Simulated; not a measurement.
# F6SiBa, ωPBEh: a self-consistent calculation at fixed positions

Program: an electronic-structure code (development build), plane waves with its own PAW datasets. The cell is strained, with displaced atoms. It was generated, and needn't be a real material.

## Input

Lengths are in Å, energies in eV and positions fractional. Keys for the starting density, mixing and convergence are left out.

```yaml
crystal:
  lattice:
    - [3.809795, 2.212352, 2.476119]
    - [-3.501615, 2.035263, 2.15955]
    - [0.000726, -4.039825, 2.133428]
  atoms:
    - { symbol: F, position: [0.247441, 0.945915, 0.249989] }
    - { symbol: F, position: [0.265099, 0.210476, 0.887031] }
    - { symbol: F, position: [0.934331, 0.284135, 0.239772] }
    - { symbol: F, position: [0.75944, 0.072854, 0.691368] }
    - { symbol: F, position: [0.104157, 0.760959, 0.78775] }
    - { symbol: F, position: [0.725765, 0.749145, 0.128498] }
    - { symbol: Si, position: [0.999196, 0.000311, 0.959066] }
    - { symbol: Ba, position: [0.511958, 0.483595, 0.522215] }
kpoints:
  mp_grid: { grid: [2, 3, 3], shift: [0, 0, 0] }
magnetization:
  spin_polarized: false
scf:
  occupations: { method: fermi_dirac }
hamiltonian:
  pseudopotentials: { kind: paw }
  xc: wpbeh
basis:
  ecutwfc: 420
```

## Result

The hybrid ran on the mesh above. Its free energy and density were then corrected to a 4×4×4 mesh, by adding the change that a PBE run showed between the two meshes.

- Free energy: -11447.7051 eV per cell, -1430.9631 eV per atom (its zero depends on the PAW datasets)
- Valence electrons: 56
- k-points at the start of the run: 10
- Spin: not polarised

Electrons near each atom are the smooth valence density's integral over a sphere (radii in Å: F 0.96, Si 1.40, Ba 1.40). The spheres may overlap, only waves up to 11 Å⁻¹ are summed, and the values aren't ionic charges.

| Atom | Electrons |
|---|---|
| F 1 | 6.84 |
| F 2 | 6.89 |
| F 3 | 6.79 |
| F 4 | 6.83 |
| F 5 | 6.98 |
| F 6 | 6.74 |
| Si 7 | 8.38 |
| Ba 8 | 7.32 |

Long-wave Fourier components of the smooth valence density, as the integral over the cell of the density times exp(-iG·r), in electrons:

| h k l | d, Å | Re | Im |
|---|---|---|---|
| 1 0 0 | 4.906 | 5.79 | -0.95 |
| 0 1 0 | 4.445 | 8.41 | -0.94 |
| 0 0 1 | 4.419 | 4.92 | 0.06 |
| 1 0 -1 | 3.644 | 3.59 | -2.94 |
| 1 -1 0 | 3.642 | 6.43 | -2.31 |
| 0 1 -1 | 3.506 | 3.66 | 0.50 |
| 1 1 0 | 3.030 | 2.77 | -3.37 |
| 1 0 1 | 3.012 | 6.77 | -3.87 |
| 1 1 -1 | 2.861 | 8.47 | -6.40 |
| 0 1 1 | 2.859 | 3.90 | 3.38 |
| 1 -1 1 | 2.845 | 5.74 | -2.68 |
| 1 -1 -1 | 2.777 | 4.11 | -2.95 |
| 2 0 0 | 2.453 | -12.0 | -1.68 |
| 2 0 -1 | 2.341 | -11.6 | -0.09 |

This state isn't known to be the ground state.
